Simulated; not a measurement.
# Gd4Si4Pt4, PBE: a self-consistent calculation at fixed positions

Program: an electronic-structure code (development build), plane waves with its own PAW datasets. The cell is disordered. It was generated, and needn't be a real material.

## Input

Lengths are in Å, energies in eV and positions fractional. Keys for the starting density, mixing and convergence are left out.

```yaml
crystal:
  lattice:
    - [5.70305, -0.523756, 1.32084]
    - [0.379762, 6.537272, 0.122896]
    - [0.351702, -0.030145, 6.810792]
  atoms:
    - { symbol: Gd, position: [0.617929, 0.247823, 0.720463] }
    - { symbol: Gd, position: [0.503151, 0.706815, 0.187104] }
    - { symbol: Gd, position: [0.070128, 0.989478, 0.456432] }
    - { symbol: Gd, position: [0.36881, 0.705769, 0.698304] }
    - { symbol: Si, position: [0.921514, 0.401188, 0.971064] }
    - { symbol: Si, position: [0.269701, 0.382576, 0.057313] }
    - { symbol: Si, position: [0.399499, 0.311268, 0.341487] }
    - { symbol: Si, position: [0.108078, 0.362799, 0.635196] }
    - { symbol: Pt, position: [0.217748, 0.018523, 0.007407] }
    - { symbol: Pt, position: [0.729915, 0.107632, 0.166869] }
    - { symbol: Pt, position: [0.849527, 0.651684, 0.734641] }
    - { symbol: Pt, position: [0.001856, 0.664464, 0.188422] }
kpoints:
  mp_grid: { grid: [3, 3, 3], shift: [0.5, 0.0, 0.0] }
magnetization:
  spin_polarized: false
scf:
  occupations: { method: fermi_dirac }
  lower_state_search: "off"
hamiltonian:
  pseudopotentials: { kind: paw }
  xc: pbe
basis:
  ecutwfc: 420
```

## Result

- Free energy: -89940.8336 eV per cell, -7495.0695 eV per atom (its zero depends on the PAW datasets)
- Energy extrapolated to zero smearing: -89939.2322 eV per cell
- Valence electrons: 160
- k-points at the start of the run: 14
- Spin: not polarised

Electrons near each atom are the smooth valence density's integral over a sphere (radii in Å: Gd 1.40, Si 1.40, Pt 1.40). The spheres may overlap, only waves up to 11 Å⁻¹ are summed, and the values aren't ionic charges.

| Atom | Electrons |
|---|---|
| Gd 1 | 15.94 |
| Gd 2 | 15.99 |
| Gd 3 | 16.01 |
| Gd 4 | 15.96 |
| Si 5 | 3.97 |
| Si 6 | 3.82 |
| Si 7 | 3.68 |
| Si 8 | 3.76 |
| Pt 9 | 17.01 |
| Pt 10 | 16.98 |
| Pt 11 | 17.09 |
| Pt 12 | 17.05 |

Long-wave Fourier components of the smooth valence density, as its integral over the cell times exp(-iG·r), in electrons:

| h k l | d, Å | Re | Im |
|---|---|---|---|
| 0 0 1 | 6.555 | 13.9 | -2.84 |
| 0 1 0 | 6.545 | 10.3 | 21.5 |
| 1 0 0 | 5.648 | 5.07 | 0.65 |
| 1 0 1 | 5.016 | -6.75 | -9.90 |
| 0 1 1 | 4.693 | 7.10 | -16.4 |
| 0 1 -1 | 4.572 | -2.19 | 15.3 |
| 1 -1 0 | 4.351 | -7.66 | -18.0 |
| 1 1 0 | 4.204 | 19.2 | -2.16 |
| 1 -1 1 | 4.002 | 5.30 | -6.27 |
| 1 1 1 | 3.961 | -6.40 | -5.35 |
| 1 0 -1 | 3.793 | -2.61 | 8.78 |
| 1 -1 -1 | 3.338 | -23.9 | 2.47 |
| 0 0 2 | 3.277 | -30.4 | -35.1 |
| 0 2 0 | 3.272 | -15.4 | -41.3 |

This state isn't known to be the ground state.
